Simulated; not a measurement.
# GaHSbBa, a composed functional: a self-consistent calculation at fixed positions

Program: an electronic-structure code (development build), plane waves with its own PAW datasets. The cell is a known structure type with other elements put in, at an estimated volume. It was generated, and needn't be a real material.

## Input

Lengths are in Å, energies in eV and positions fractional. Keys for the starting density, mixing and convergence are left out.

```yaml
crystal:
  lattice:
    - [4.595715, 0.0, 0.0]
    - [-2.297858, 3.980007, 0.0]
    - [0.0, 0.0, 5.4308]
  atoms:
    - { symbol: Ga, position: [0.6667, 0.3333, 0.5877] }
    - { symbol: H, position: [0.6667, 0.3333, 0.9092] }
    - { symbol: Sb, position: [0.3333, 0.6667, 0.4594] }
    - { symbol: Ba, position: [0.0, 0.0, 0.0] }
kpoints:
  mp_grid: { grid: [3, 3, 2], shift: [0, 0, 0] }
magnetization:
  spin_polarized: false
scf:
  occupations: { method: fermi_dirac, width: 0.012 }
hamiltonian:
  pseudopotentials: { kind: paw }
  xc:
    exchange: pbe
    correlation: pbe
    exx: { coeff: 0.209, omega: 0.313 }
basis:
  ecutwfc: 420
```

## Result

The hybrid ran on the mesh above. Its free energy and density were then corrected to a 5×5×4 mesh, by adding the change that a PBE run showed between the two meshes.

- Free energy: -16242.9170 eV per cell, -4060.7293 eV per atom (its zero depends on the PAW datasets)
- Valence electrons: 39
- k-points at the start of the run: 8
- Spin: not polarised

Electrons near each atom are the smooth valence density's integral over a sphere (radii in Å: Ga 1.40, H 0.66, Sb 1.40, Ba 1.40). The spheres may overlap, only waves up to 11 Å⁻¹ are summed, and the values aren't ionic charges.

| Atom | Electrons |
|---|---|
| Ga 1 | 12.06 |
| H 2 | 0.66 |
| Sb 3 | 13.18 |
| Ba 4 | 7.33 |

Long-wave Fourier components of the smooth valence density, as its integral over the cell times exp(-iG·r), in electrons:

| h k l | d, Å | Re | Im |
|---|---|---|---|
| 0 0 1 | 5.431 | -14.3 | 3.29 |
| 0 1 0 | 3.980 | -5.89 | -0.27 |
| 1 0 0 | 3.980 | -5.89 | 0.27 |
| 1 -1 0 | 3.980 | -5.90 | -0.27 |
| 0 1 1 | 3.210 | 18.7 | -2.94 |
| 0 1 -1 | 3.210 | 5.36 | -0.02 |
| 1 0 1 | 3.210 | 5.36 | 0.02 |
| 1 0 -1 | 3.210 | 18.7 | 2.94 |
| 1 -1 1 | 3.210 | 18.7 | -2.95 |
| 1 -1 -1 | 3.210 | 5.37 | -0.01 |
| 0 0 2 | 2.715 | 14.0 | -3.08 |
| 1 1 0 | 2.298 | 16.9 | 0.00 |
| 1 -2 0 | 2.298 | 16.9 | 0.00 |
| 2 -1 0 | 2.298 | 16.9 | 0.00 |

This state isn't known to be the ground state.
